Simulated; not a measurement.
# RuZr, r2SCAN: a self-consistent calculation at fixed positions

Program: an electronic-structure code (development build), plane waves with its own PAW datasets. The cell matches entry 1527321 of the Crystallography Open Database, at 0.974 times its volume per atom.

## Input

Lengths are in Å, energies in eV and positions fractional. Keys for the starting density, mixing and convergence are left out.

```yaml
crystal:
  lattice:
    - [3.22473148, 0.0, 0.0]
    - [0.0, 3.22473148, 0.0]
    - [0.0, 0.0, 3.22473148]
  atoms:
    - { symbol: Ru, position: [0.0, 0.0, 0.0] }
    - { symbol: Zr, position: [0.5, 0.5, 0.5] }
kpoints:
  mp_grid: { grid: [6, 6, 6], shift: [0.5, 0.5, 0.5] }
magnetization:
  spin_polarized: false
scf:
  occupations: { method: fermi_dirac, width: 0.0198 }
hamiltonian:
  pseudopotentials: { kind: paw }
  xc: r2scan
basis:
  ecutwfc: 500
```

## Result

- Free energy: -10087.1673 eV per cell, -5043.5836 eV per atom (its zero depends on the PAW datasets)
- Energy extrapolated to zero smearing: -10087.1669 eV per cell
- Valence electrons: 28
- k-points at the start of the run: 10
- Spin: not polarised

Electrons near each atom are the smooth valence density's integral over a sphere (radii in Å: Ru 1.40, Zr 1.40). The spheres may overlap, only waves up to 11 Å⁻¹ are summed, and the values aren't ionic charges.

| Atom | Electrons |
|---|---|
| Ru 1 | 15.32 |
| Zr 2 | 10.24 |

Long-wave Fourier components of the smooth valence density, as its integral over the cell times exp(-iG·r), in electrons:

| h k l | d, Å | Re | Im |
|---|---|---|---|
| 0 0 1 | 3.225 | 3.91 | 0.00 |
| 0 1 0 | 3.225 | 3.91 | 0.00 |
| 1 0 0 | 3.225 | 3.91 | 0.00 |
| 0 1 1 | 2.280 | 11.0 | 0.00 |
| 0 1 -1 | 2.280 | 11.0 | 0.00 |
| 1 0 1 | 2.280 | 11.0 | 0.00 |
| 1 0 -1 | 2.280 | 11.0 | 0.00 |
| 1 1 0 | 2.280 | 11.0 | 0.00 |
| 1 -1 0 | 2.280 | 11.0 | 0.00 |
| 1 1 1 | 1.862 | 2.31 | 0.00 |
| 1 1 -1 | 1.862 | 2.31 | 0.00 |
| 1 -1 1 | 1.862 | 2.31 | 0.00 |
| 1 -1 -1 | 1.862 | 2.31 | 0.00 |
| 0 0 2 | 1.612 | 5.50 | 0.00 |

This state isn't known to be the ground state.
